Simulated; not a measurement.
# B4Er2Be4, a composed functional: a self-consistent calculation at fixed positions

Program: an electronic-structure code (development build), plane waves with its own PAW datasets. The cell is a known structure type with other elements put in, at an estimated volume. It was generated, and needn't be a real material.

## Input

Lengths are in Å, energies in eV and positions fractional. Keys for the starting density, mixing and convergence are left out.

```yaml
crystal:
  lattice:
    - [5.374974, 0.0, 0.0]
    - [0.0, 5.374974, 0.0]
    - [0.0, 0.0, 3.534164]
  atoms:
    - { symbol: B, position: [0.3624, 0.8624, 0.5] }
    - { symbol: B, position: [0.1376, 0.3624, 0.5] }
    - { symbol: B, position: [0.6376, 0.1376, 0.5] }
    - { symbol: B, position: [0.8624, 0.6376, 0.5] }
    - { symbol: Er, position: [0.0, 0.0, 0.0] }
    - { symbol: Er, position: [0.5, 0.5, 0.0] }
    - { symbol: Be, position: [0.1619, 0.6619, 0.5] }
    - { symbol: Be, position: [0.3381, 0.1619, 0.5] }
    - { symbol: Be, position: [0.8381, 0.3381, 0.5] }
    - { symbol: Be, position: [0.6619, 0.8381, 0.5] }
kpoints:
  mp_grid: { grid: [4, 4, 5], shift: [0.5, 0.5, 0.0] }
magnetization:
  spin_polarized: false
scf:
  occupations: { method: fermi_dirac }
  lower_state_search: "off"
hamiltonian:
  pseudopotentials: { kind: paw }
  xc: { exchange: b88, correlation: pbe }
basis:
  ecutwfc: 420
```

## Result

- Free energy: -25226.0938 eV per cell, -2522.6094 eV per atom (its zero depends on the PAW datasets)
- Energy extrapolated to zero smearing: -25225.6073 eV per cell
- Valence electrons: 64
- k-points at the start of the run: 9
- Spin: not polarised

Electrons near each atom are the smooth valence density's integral over a sphere (radii in Å: B 1.15, Er 1.40, Be 1.31). The spheres may overlap, only waves up to 11 Å⁻¹ are summed, and the values aren't ionic charges.

| Atom | Electrons |
|---|---|
| B 1 | 3.37 |
| B 2 | 3.37 |
| B 3 | 3.37 |
| B 4 | 3.37 |
| Er 5 | 20.19 |
| Er 6 | 20.19 |
| Be 7 | 3.62 |
| Be 8 | 3.62 |
| Be 9 | 3.62 |
| Be 10 | 3.62 |

Long-wave Fourier components of the smooth valence density, as its integral over the cell times exp(-iG·r), in electrons:

| h k l | d, Å | Re | Im |
|---|---|---|---|
| 1 1 0 | 3.801 | 28.9 | 0.00 |
| 1 -1 0 | 3.801 | 28.9 | 0.00 |
| 0 0 1 | 3.534 | 20.9 | 0.00 |
| 0 2 0 | 2.688 | 25.1 | 0.00 |
| 2 0 0 | 2.688 | 25.1 | 0.00 |
| 1 1 1 | 2.588 | 28.4 | 0.00 |
| 1 1 -1 | 2.588 | 28.4 | 0.00 |
| 1 -1 1 | 2.588 | 28.4 | 0.00 |
| 1 -1 -1 | 2.588 | 28.4 | 0.00 |
| 1 2 0 | 2.404 | 2.02 | 0.00 |
| 1 -2 0 | 2.404 | -2.02 | 0.00 |
| 2 1 0 | 2.404 | -2.02 | 0.00 |
| 2 -1 0 | 2.404 | 2.02 | 0.00 |
| 0 2 1 | 2.139 | 22.9 | 0.00 |

This state isn't known to be the ground state.
